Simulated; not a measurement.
# TeS2La2, PBE: a self-consistent calculation at fixed positions

Program: an electronic-structure code (development build), plane waves with its own PAW datasets. The cell is a known structure type with other elements put in, at an estimated volume. It was generated, and needn't be a real material.

## Input

Lengths are in Å, energies in eV and positions fractional. Keys for the starting density, mixing and convergence are left out.

```yaml
crystal:
  lattice:
    - [0.0, 4.422462, 0.0]
    - [4.422462, 0.0, 0.0]
    - [2.211231, 2.211231, -7.023425]
  atoms:
    - { symbol: Te, position: [0.0, 0.0, 0.0] }
    - { symbol: S, position: [0.25, 0.75, 0.5] }
    - { symbol: S, position: [0.75, 0.25, 0.5] }
    - { symbol: La, position: [0.34175, 0.34175, 0.3165] }
    - { symbol: La, position: [0.65825, 0.65825, 0.6835] }
kpoints:
  mp_grid: { grid: [4, 4, 3], shift: [0.5, 0.5, 0.5] }
magnetization:
  spin_polarized: false
scf:
  occupations: { method: cold, width: 0.0753 }
  lower_state_search: "off"
hamiltonian:
  pseudopotentials: { kind: paw }
  xc: pbe
basis:
  ecutwfc: 420
```

## Result

- Free energy: -21291.5989 eV per cell, -4258.3198 eV per atom (its zero depends on the PAW datasets)
- Energy extrapolated to zero smearing: -21291.5989 eV per cell
- Valence electrons: 50
- k-points at the start of the run: 16
- Spin: not polarised

Electrons near each atom are the smooth valence density's integral over a sphere (radii in Å: Te 1.40, S 1.32, La 1.40). The spheres may overlap, only waves up to 11 Å⁻¹ are summed, and the values aren't ionic charges.

| Atom | Electrons |
|---|---|
| Te 1 | 14.07 |
| S 2 | 5.77 |
| S 3 | 5.77 |
| La 4 | 8.46 |
| La 5 | 8.46 |

Long-wave Fourier components of the smooth valence density, as its integral over the cell times exp(-iG·r), in electrons:

| h k l | d, Å | Re | Im |
|---|---|---|---|
| 0 0 1 | 7.023 | -3.25 | 0.00 |
| 0 1 0 | 4.218 | 5.25 | 0.00 |
| 0 1 1 | 4.218 | 5.25 | 0.00 |
| 1 0 0 | 4.218 | 5.25 | 0.00 |
| 1 0 1 | 4.218 | 5.25 | 0.00 |
| 0 0 2 | 3.512 | 10.7 | 0.00 |
| 0 1 2 | 3.215 | 18.9 | 0.00 |
| 0 1 -1 | 3.215 | 18.9 | 0.00 |
| 1 0 2 | 3.215 | 18.9 | 0.00 |
| 1 0 -1 | 3.215 | 18.9 | 0.00 |
| 1 1 1 | 3.127 | 12.5 | 0.00 |
| 1 -1 0 | 3.127 | 12.5 | 0.00 |
| 1 1 0 | 2.857 | 10.9 | 0.00 |
| 1 1 2 | 2.857 | 10.9 | 0.00 |

This state isn't known to be the ground state.
